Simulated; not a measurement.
# AuLu, a composed functional: a self-consistent calculation at fixed positions

Program: an electronic-structure code (development build), plane waves with its own PAW datasets. The cell is strained, with displaced atoms. It was generated, and needn't be a real material.

## Input

Lengths are in Å, energies in eV and positions fractional. Keys for the starting density, mixing and convergence are left out.

```yaml
crystal:
  lattice:
    - [3.52607, -0.060525, -0.026486]
    - [-0.060525, 3.533753, -0.009026]
    - [-0.026486, -0.009026, 3.504569]
  atoms:
    - { symbol: Au, position: [0.925657, 0.041253, 0.993283] }
    - { symbol: Lu, position: [0.438573, 0.477319, 0.395842] }
kpoints:
  mp_grid: { grid: [3, 3, 3], shift: [0, 0, 0] }
magnetization:
  spin_polarized: false
scf:
  occupations: { method: methfessel_paxton, width: 0.0982 }
hamiltonian:
  pseudopotentials: { kind: paw }
  xc: { preset: r2scan0, exx: 0.332 }
basis:
  ecutwfc: 500
```

## Result

The hybrid ran on the mesh above. Its free energy and density were then corrected to a 5×5×5 mesh, by adding the change that an r2SCAN run showed between the two meshes.

- Free energy: -27898.4690 eV per cell, -13949.2345 eV per atom (its zero depends on the PAW datasets)
- Valence electrons: 44
- k-points at the start of the run: 14
- Spin: not polarised

Electrons near each atom are the smooth valence density's integral over a sphere (radii in Å: Au 1.40, Lu 1.40). The spheres may overlap, only waves up to 11 Å⁻¹ are summed, and the values aren't ionic charges.

| Atom | Electrons |
|---|---|
| Au 1 | 18.05 |
| Lu 2 | 22.85 |

Long-wave Fourier components of the smooth valence density, as its integral over the cell times exp(-iG·r), in electrons:

| h k l | d, Å | Re | Im |
|---|---|---|---|
| 0 1 0 | 3.532 | -5.55 | -6.12 |
| 1 0 0 | 3.524 | -5.36 | -1.01 |
| 0 0 1 | 3.504 | -1.44 | -10.8 |
| 1 -1 0 | 2.539 | 22.3 | 10.3 |
| 1 0 -1 | 2.504 | 23.5 | -0.03 |
| 0 1 -1 | 2.495 | 22.5 | -10.3 |
| 0 1 1 | 2.481 | 19.9 | 8.72 |
| 1 0 1 | 2.466 | 15.9 | 17.6 |
| 1 1 0 | 2.453 | 22.2 | 9.50 |
| 1 -1 -1 | 2.063 | -6.32 | 9.85 |
| 1 -1 1 | 2.049 | -2.86 | -5.10 |
| 1 1 -1 | 2.023 | -5.70 | 2.77 |
| 1 1 1 | 1.996 | 1.91 | -9.98 |
| 0 2 0 | 1.766 | 15.3 | 0.29 |

This state isn't known to be the ground state.
